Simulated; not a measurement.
# Ru2Rb2Se4, PBEsol: a self-consistent calculation at fixed positions

Program: an electronic-structure code (development build), plane waves with its own PAW datasets. The cell is a known structure type with other elements put in, then strained and with its atoms displaced. It was generated, and needn't be a real material.

## Input

Lengths are in Å, energies in eV and positions fractional. Keys for the starting density, mixing and convergence are left out.

```yaml
crystal:
  lattice:
    - [3.676373, 5.962127, -0.016804]
    - [3.681159, -5.965075, 0.008893]
    - [2.07751, 0.010204, -5.143875]
  atoms:
    - { symbol: Ru, position: [0.983111, 0.994591, 0.77503] }
    - { symbol: Ru, position: [0.992985, 0.992822, 0.26206] }
    - { symbol: Rb, position: [0.358412, 0.658368, 0.74886] }
    - { symbol: Rb, position: [0.640897, 0.349086, 0.268003] }
    - { symbol: Se, position: [0.286949, 0.077736, 0.914985] }
    - { symbol: Se, position: [0.913126, 0.704713, 0.582211] }
    - { symbol: Se, position: [0.700413, 0.921365, 0.094876] }
    - { symbol: Se, position: [0.074504, 0.2912, 0.400024] }
kpoints:
  mp_grid: { grid: [3, 3, 4], shift: [0.0, 0.5, 0.0] }
magnetization:
  spin_polarized: false
scf:
  occupations: { method: methfessel_paxton, width: 0.0103 }
  lower_state_search: "off"
hamiltonian:
  pseudopotentials: { kind: paw }
  xc: pbesol
basis:
  ecutwfc: 420
```

## Result

- Free energy: -39767.1226 eV per cell, -4970.8903 eV per atom (its zero depends on the PAW datasets)
- Energy extrapolated to zero smearing: -39767.1227 eV per cell
- Valence electrons: 114
- k-points at the start of the run: 19
- Spin: not polarised

Electrons near each atom are the smooth valence density's integral over a sphere (radii in Å: Ru 1.40, Rb 1.40, Se 1.40). The spheres may overlap, only waves up to 11 Å⁻¹ are summed, and the values aren't ionic charges.

| Atom | Electrons |
|---|---|
| Ru 1 | 15.67 |
| Ru 2 | 15.81 |
| Rb 3 | 7.44 |
| Rb 4 | 7.45 |
| Se 5 | 15.35 |
| Se 6 | 15.38 |
| Se 7 | 15.47 |
| Se 8 | 15.30 |

Long-wave Fourier components of the smooth valence density, as its integral over the cell times exp(-iG·r), in electrons:

| h k l | d, Å | Re | Im |
|---|---|---|---|
| 1 -1 0 | 5.964 | 36.7 | 1.29 |
| 0 1 0 | 5.926 | 37.3 | 1.24 |
| 1 0 0 | 5.914 | 36.1 | 2.71 |
| 0 0 1 | 5.142 | 0.41 | -2.09 |
| 1 0 1 | 4.721 | -8.66 | -3.01 |
| 0 1 1 | 4.713 | 10.3 | -0.62 |
| 1 -1 1 | 3.902 | 15.9 | 1.03 |
| 1 -1 -1 | 3.886 | -14.2 | 1.02 |
| 1 1 1 | 3.513 | 0.76 | 0.46 |
| 1 -2 0 | 3.438 | 22.4 | 0.57 |
| 2 -1 0 | 3.431 | 22.5 | 1.86 |
| 1 1 0 | 3.410 | -1.87 | 0.70 |
| 0 1 -1 | 3.379 | 37.9 | 0.01 |
| 1 0 -1 | 3.371 | -33.8 | -1.15 |

This state isn't known to be the ground state.
